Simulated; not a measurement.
# Pb4Br8, r2SCAN: a self-consistent calculation at fixed positions

Program: an electronic-structure code (development build), plane waves with its own PAW datasets. The cell matches entry 9009196 of the Crystallography Open Database, at 1.031 times its volume per atom.

## Input

Lengths are in Å, energies in eV and positions fractional. Keys for the starting density, mixing and convergence are left out.

```yaml
crystal:
  lattice:
    - [9.56251179, 0.0, 0.0]
    - [0.0, 8.1502583, 0.0]
    - [0.0, 0.0, 4.81560254]
  atoms:
    - { symbol: Pb, position: [0.087, 0.265, 0.25] }
    - { symbol: Pb, position: [0.913, 0.735, 0.75] }
    - { symbol: Pb, position: [0.587, 0.235, 0.75] }
    - { symbol: Pb, position: [0.413, 0.765, 0.25] }
    - { symbol: Br, position: [0.07, 0.86, 0.25] }
    - { symbol: Br, position: [0.93, 0.14, 0.75] }
    - { symbol: Br, position: [0.57, 0.64, 0.75] }
    - { symbol: Br, position: [0.43, 0.36, 0.25] }
    - { symbol: Br, position: [0.83, 0.48, 0.25] }
    - { symbol: Br, position: [0.17, 0.52, 0.75] }
    - { symbol: Br, position: [0.33, 0.02, 0.75] }
    - { symbol: Br, position: [0.67, 0.98, 0.25] }
kpoints:
  mp_grid: { grid: [2, 3, 4], shift: [0.5, 0.5, 0.5] }
magnetization:
  spin_polarized: false
scf:
  occupations: { method: fermi_dirac }
  lower_state_search: "off"
hamiltonian:
  pseudopotentials: { kind: paw }
  xc: r2scan
basis:
  ecutwfc: 500
```

## Result

- Free energy: -70038.9247 eV per cell, -5836.5771 eV per atom (its zero depends on the PAW datasets)
- Energy extrapolated to zero smearing: -70038.9247 eV per cell
- Valence electrons: 112
- k-points at the start of the run: 4
- Spin: not polarised

Electrons near each atom are the smooth valence density's integral over a sphere (radii in Å: Pb 1.40, Br 1.40). The spheres may overlap, only waves up to 11 Å⁻¹ are summed, and the values aren't ionic charges.

| Atom | Electrons |
|---|---|
| Pb 1 | 11.72 |
| Pb 2 | 11.72 |
| Pb 3 | 11.72 |
| Pb 4 | 11.72 |
| Br 5 | 6.09 |
| Br 6 | 6.09 |
| Br 7 | 6.09 |
| Br 8 | 6.09 |
| Br 9 | 6.06 |
| Br 10 | 6.06 |
| Br 11 | 6.06 |
| Br 12 | 6.06 |

Long-wave Fourier components of the smooth valence density, as its integral over the cell times exp(-iG·r), in electrons:

| h k l | d, Å | Re | Im |
|---|---|---|---|
| 1 1 0 | 6.203 | -1.49 | 0.00 |
| 1 -1 0 | 6.203 | -1.49 | 0.00 |
| 2 0 0 | 4.781 | 21.1 | 0.00 |
| 1 0 1 | 4.301 | -12.0 | 0.00 |
| 1 0 -1 | 4.301 | 12.0 | 0.00 |
| 2 1 0 | 4.124 | -21.3 | 0.00 |
| 2 -1 0 | 4.124 | 21.3 | 0.00 |
| 0 2 0 | 4.075 | -23.5 | 0.00 |
| 1 1 1 | 3.804 | -20.3 | 0.00 |
| 1 1 -1 | 3.804 | 20.3 | 0.00 |
| 1 -1 1 | 3.804 | 20.3 | 0.00 |
| 1 -1 -1 | 3.804 | -20.3 | 0.00 |
| 1 2 0 | 3.749 | 6.67 | 0.00 |
| 1 -2 0 | 3.749 | -6.67 | 0.00 |

This state isn't known to be the ground state.
